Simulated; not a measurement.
# Ag2O2Ni, CAM-B3LYP: a self-consistent calculation at fixed positions

Program: an electronic-structure code (development build), plane waves with its own PAW datasets. The cell is strained, with displaced atoms. It was generated, and needn't be a real material.

## Input

Lengths are in Å, energies in eV and positions fractional. Keys for the starting density, mixing and convergence are left out.

```yaml
crystal:
  lattice:
    - [2.891293, -0.021454, 0.086743]
    - [-1.464227, 2.48825, -0.04495]
    - [-1.212858, 0.831546, 7.710994]
  atoms:
    - { symbol: Ag, position: [0.245531, 0.81189, 0.616025], spin: 0.0 }
    - { symbol: Ag, position: [0.866367, 0.272608, 0.351485], spin: 0.0 }
    - { symbol: O, position: [0.40078, 0.65373, 0.120692], spin: 0.0 }
    - { symbol: O, position: [0.618547, 0.405486, 0.867478], spin: 0.0 }
    - { symbol: Ni, position: [0.980487, 0.020223, 0.000988], spin: 2.0 }
kpoints:
  mp_grid: { grid: [7, 7, 3], shift: [0, 0, 0] }
magnetization:
  spin_polarized: true
scf:
  occupations: { method: fermi_dirac }
hamiltonian:
  pseudopotentials: { kind: paw }
  xc: cam_b3lyp
basis:
  ecutwfc: 420
```

## Result

- Free energy: -22200.8490 eV per cell, -4440.1698 eV per atom (its zero depends on the PAW datasets)
- Energy extrapolated to zero smearing: -22200.8484 eV per cell
- Valence electrons: 68
- k-points at the start of the run: 74
- Spin: collinear
- Total spin moment of the cell: about 0.9 μB

Electrons near each atom are the smooth valence density's integral over a sphere (radii in Å: Ag 1.40, O 0.95, Ni 1.38). The spheres may overlap, only waves up to 11 Å⁻¹ are summed, and the values aren't ionic charges. The spin moments are the program's own, from other spheres that don't overlap.

| Atom | Electrons | Spin moment, μB |
|---|---|---|
| Ag 1 | 18.18 | -0.02 |
| Ag 2 | 18.25 | -0.01 |
| O 3 | 5.82 | 0.04 |
| O 4 | 5.70 | 0.05 |
| Ni 5 | 18.71 | 0.83 |

Long-wave Fourier components of the smooth valence density, as the integral over the cell of the density times exp(-iG·r), in electrons:

| h k l | d, Å | Re | Im |
|---|---|---|---|
| 0 0 1 | 7.744 | 1.34 | -2.22 |
| 0 0 2 | 3.872 | 12.1 | -0.68 |
| 0 0 3 | 2.581 | 23.5 | 4.46 |
| 1 -1 -1 | 2.482 | 11.8 | 1.68 |
| 1 -1 0 | 2.481 | -6.29 | 4.73 |
| 1 0 0 | 2.478 | 13.5 | -0.92 |
| 0 1 0 | 2.463 | 9.16 | -1.20 |
| 0 1 1 | 2.422 | -5.07 | 1.21 |
| 1 0 -1 | 2.399 | -6.43 | 10.1 |
| 1 0 1 | 2.324 | 12.8 | -0.63 |
| 0 1 -1 | 2.279 | 16.4 | -4.41 |
| 1 -1 -2 | 2.261 | 14.5 | -0.51 |
| 1 -1 1 | 2.260 | 35.1 | 3.95 |
| 0 1 2 | 2.186 | 34.4 | -3.22 |

This state isn't known to be the ground state.
